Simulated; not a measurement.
# Se2CrCu, HSE06: a self-consistent calculation at fixed positions

Program: an electronic-structure code (development build), plane waves with its own PAW datasets. The cell is strained, with displaced atoms. It was generated, and needn't be a real material.

## Input

Lengths are in Å, energies in eV and positions fractional. Keys for the starting density, mixing and convergence are left out.

```yaml
crystal:
  lattice:
    - [3.665434, -0.016283, -0.000732]
    - [-1.846818, 3.187516, -0.013278]
    - [-1.838704, 1.040261, 6.515989]
  atoms:
    - { symbol: Se, position: [0.193878, 0.723953, 0.777834] }
    - { symbol: Cr, position: [0.991958, 0.967663, 0.004824], spin: 3.0 }
    - { symbol: Cu, position: [0.073384, 0.814727, 0.389245], spin: 1.0 }
    - { symbol: Se, position: [0.771429, 0.288445, 0.234264] }
kpoints:
  mp_grid: { grid: [4, 4, 2], shift: [0, 0, 0] }
magnetization:
  spin_polarized: true
scf:
  occupations: { method: fermi_dirac }
hamiltonian:
  pseudopotentials: { kind: paw }
  xc: hse06
basis:
  ecutwfc: 420
```

## Result

The hybrid ran on the mesh above. Its free energy and density were then corrected to a 6×6×3 mesh, by adding the change that a PBE run showed between the two meshes.

- Free energy: -20943.5573 eV per cell, -5235.8893 eV per atom (its zero depends on the PAW datasets)
- Valence electrons: 65
- k-points at the start of the run: 20
- Spin: collinear
- Total spin moment of the cell: about 3.0 μB

Electrons near each atom are the smooth valence density's integral over a sphere (radii in Å: Se 1.40, Cr 1.40, Cu 1.40). The spheres may overlap, only waves up to 11 Å⁻¹ are summed, and the values aren't ionic charges. The spin moments are the program's own, from other spheres that don't overlap.

| Atom | Electrons | Spin moment, μB |
|---|---|---|
| Se 1 | 15.10 | -0.17 |
| Cr 2 | 13.23 | 2.97 |
| Cu 3 | 18.94 | 0.00 |
| Se 4 | 15.51 | -0.05 |

Long-wave Fourier components of the smooth valence density, as its integral over the cell times exp(-iG·r), in electrons:

| h k l | d, Å | Re | Im |
|---|---|---|---|
| 0 0 1 | 6.520 | 2.91 | -11.9 |
| 0 0 2 | 3.260 | -9.60 | 16.0 |
| 1 -1 -1 | 3.144 | 15.8 | 8.96 |
| 0 1 0 | 3.142 | 10.7 | 15.8 |
| 1 0 0 | 3.120 | 28.2 | -5.50 |
| 1 -1 0 | 3.034 | -13.2 | -19.4 |
| 0 1 1 | 3.016 | -8.32 | -10.7 |
| 1 0 -1 | 3.014 | -16.6 | 11.2 |
| 0 1 -1 | 2.676 | 14.9 | -4.25 |
| 1 -1 -2 | 2.666 | 13.4 | 1.77 |
| 1 0 1 | 2.650 | 15.0 | -1.71 |
| 1 -1 1 | 2.476 | -1.84 | 8.89 |
| 1 0 -2 | 2.465 | -4.87 | -13.5 |
| 0 1 2 | 2.457 | -4.46 | 8.56 |

This state isn't known to be the ground state.
